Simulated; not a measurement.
# Pb4F4Cl4, r2SCAN: a self-consistent calculation at fixed positions

Program: an electronic-structure code (development build), plane waves with its own PAW datasets. The cell is a slab in vacuum. It was generated, and needn't be a real material.

## Input

Lengths are in Å, energies in eV and positions fractional. Keys for the starting density, mixing and convergence are left out.

```yaml
crystal:
  lattice:
    - [8.22451, 0.0, 0.0]
    - [-0.020358, -4.079375, 0.0]
    - [0.0, 0.0, 18.96217]
  atoms:
    - { symbol: Pb, position: [0.049139, 0.965878, 0.095524] }
    - { symbol: Pb, position: [0.849411, 0.001822, 0.295641] }
    - { symbol: Pb, position: [0.637071, 0.519792, 0.135161] }
    - { symbol: Pb, position: [0.380387, 0.61187, 0.304405] }
    - { symbol: F, position: [0.804036, 0.015812, 0.192252] }
    - { symbol: F, position: [0.535202, 0.041591, 0.350519] }
    - { symbol: F, position: [0.88711, 0.612899, 0.071997] }
    - { symbol: F, position: [0.627076, 0.557547, 0.257216] }
    - { symbol: Cl, position: [0.211347, 0.078327, 0.355073] }
    - { symbol: Cl, position: [0.422357, 0.981002, 0.201268] }
    - { symbol: Cl, position: [0.248192, 0.559999, 0.058948] }
    - { symbol: Cl, position: [0.049494, 0.531687, 0.229596] }
kpoints:
  mp_grid: { grid: [3, 5, 1], shift: [0.5, 0.0, 0.0] }
magnetization:
  spin_polarized: false
scf:
  occupations: { method: fermi_dirac }
  lower_state_search: "off"
hamiltonian:
  pseudopotentials: { kind: paw }
  xc: r2scan
basis:
  ecutwfc: 500
```

## Result

- Free energy: -55263.9755 eV per cell, -4605.3313 eV per atom (its zero depends on the PAW datasets)
- Energy extrapolated to zero smearing: -55263.9747 eV per cell
- Valence electrons: 112
- k-points at the start of the run: 8
- Spin: not polarised

Electrons near each atom are the smooth valence density's integral over a sphere (radii in Å: Pb 1.40, F 0.96, Cl 1.28). The spheres may overlap, only waves up to 11 Å⁻¹ are summed, and the values aren't ionic charges.

| Atom | Electrons |
|---|---|
| Pb 1 | 12.04 |
| Pb 2 | 11.90 |
| Pb 3 | 11.74 |
| Pb 4 | 12.01 |
| F 5 | 6.79 |
| F 6 | 6.69 |
| F 7 | 6.78 |
| F 8 | 6.75 |
| Cl 9 | 6.30 |
| Cl 10 | 6.30 |
| Cl 11 | 6.29 |
| Cl 12 | 6.24 |

Long-wave Fourier components of the smooth valence density, as its integral over the cell times exp(-iG·r), in electrons:

| h k l | d, Å | Re | Im |
|---|---|---|---|
| 0 0 1 | 18.962 | 21.2 | -87.5 |
| 0 0 2 | 9.481 | -36.1 | -15.8 |
| 1 0 0 | 8.224 | -0.08 | 6.57 |
| 1 0 1 | 7.545 | 21.7 | 9.76 |
| 1 0 -1 | 7.545 | 4.81 | 0.01 |
| 0 0 3 | 6.321 | 10.5 | -1.78 |
| 1 0 2 | 6.213 | 23.1 | -24.1 |
| 1 0 -2 | 6.213 | 1.84 | 3.51 |
| 1 0 3 | 5.012 | -10.3 | -23.9 |
| 1 0 -3 | 5.012 | 4.40 | -1.92 |
| 0 0 4 | 4.740 | -8.87 | -29.1 |
| 2 0 0 | 4.112 | 3.11 | 3.52 |
| 1 0 4 | 4.107 | -6.21 | -4.98 |
| 1 0 -4 | 4.107 | 9.26 | 8.30 |

This state isn't known to be the ground state.
